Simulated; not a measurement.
# RuIr2Si2, a composed functional: a self-consistent calculation at fixed positions

Program: an electronic-structure code (development build), plane waves with its own PAW datasets. The cell is a known structure type with other elements put in, then strained and with its atoms displaced. It was generated, and needn't be a real material.

## Input

Lengths are in Å, energies in eV and positions fractional. Keys for the starting density, mixing and convergence are left out.

```yaml
crystal:
  lattice:
    - [-0.006691, 3.783644, 0.000388]
    - [3.762911, -0.006691, -0.002472]
    - [1.881133, 1.888002, -4.616143]
  atoms:
    - { symbol: Ru, position: [0.985156, 0.988165, 0.007804] }
    - { symbol: Ir, position: [0.748925, 0.269738, 0.491749] }
    - { symbol: Ir, position: [0.245264, 0.743502, 0.489884] }
    - { symbol: Si, position: [0.370436, 0.351148, 0.243699] }
    - { symbol: Si, position: [0.628847, 0.627058, 0.737807] }
kpoints:
  mp_grid: { grid: [5, 5, 4], shift: [0.0, 0.0, 0.0] }
magnetization:
  spin_polarized: false
scf:
  occupations: { method: fermi_dirac }
  lower_state_search: "off"
hamiltonian:
  pseudopotentials: { kind: paw }
  xc: { exchange: r2scan, correlation: pbe }
basis:
  ecutwfc: 500
```

## Result

- Free energy: -31060.5649 eV per cell, -6212.1130 eV per atom (its zero depends on the PAW datasets)
- Energy extrapolated to zero smearing: -31060.4882 eV per cell
- Valence electrons: 58
- k-points at the start of the run: 51
- Spin: not polarised

Electrons near each atom are the smooth valence density's integral over a sphere (radii in Å: Ru 1.40, Ir 1.40, Si 1.40). The spheres may overlap, only waves up to 11 Å⁻¹ are summed, and the values aren't ionic charges.

| Atom | Electrons |
|---|---|
| Ru 1 | 14.95 |
| Ir 2 | 16.99 |
| Ir 3 | 17.00 |
| Si 4 | 5.11 |
| Si 5 | 5.11 |

Long-wave Fourier components of the smooth valence density, as its integral over the cell times exp(-iG·r), in electrons:

| h k l | d, Å | Re | Im |
|---|---|---|---|
| 0 0 1 | 4.615 | -14.1 | -2.19 |
| 1 0 0 | 3.501 | 8.98 | 1.03 |
| 1 0 1 | 3.501 | 8.28 | 0.32 |
| 0 1 1 | 3.486 | 10.6 | 0.00 |
| 0 1 0 | 3.483 | 6.98 | 0.75 |
| 1 -1 0 | 2.673 | -7.53 | -1.03 |
| 1 1 1 | 2.663 | -7.55 | 0.64 |
| 1 0 -1 | 2.387 | 8.14 | 1.05 |
| 1 0 2 | 2.387 | 8.64 | 0.09 |
| 0 1 2 | 2.383 | 6.79 | -0.16 |
| 0 1 -1 | 2.380 | 9.39 | 0.84 |
| 1 -1 -1 | 2.314 | 21.7 | 0.56 |
| 1 -1 1 | 2.312 | 21.6 | 1.51 |
| 1 1 2 | 2.308 | 21.5 | 1.80 |

This state isn't known to be the ground state.
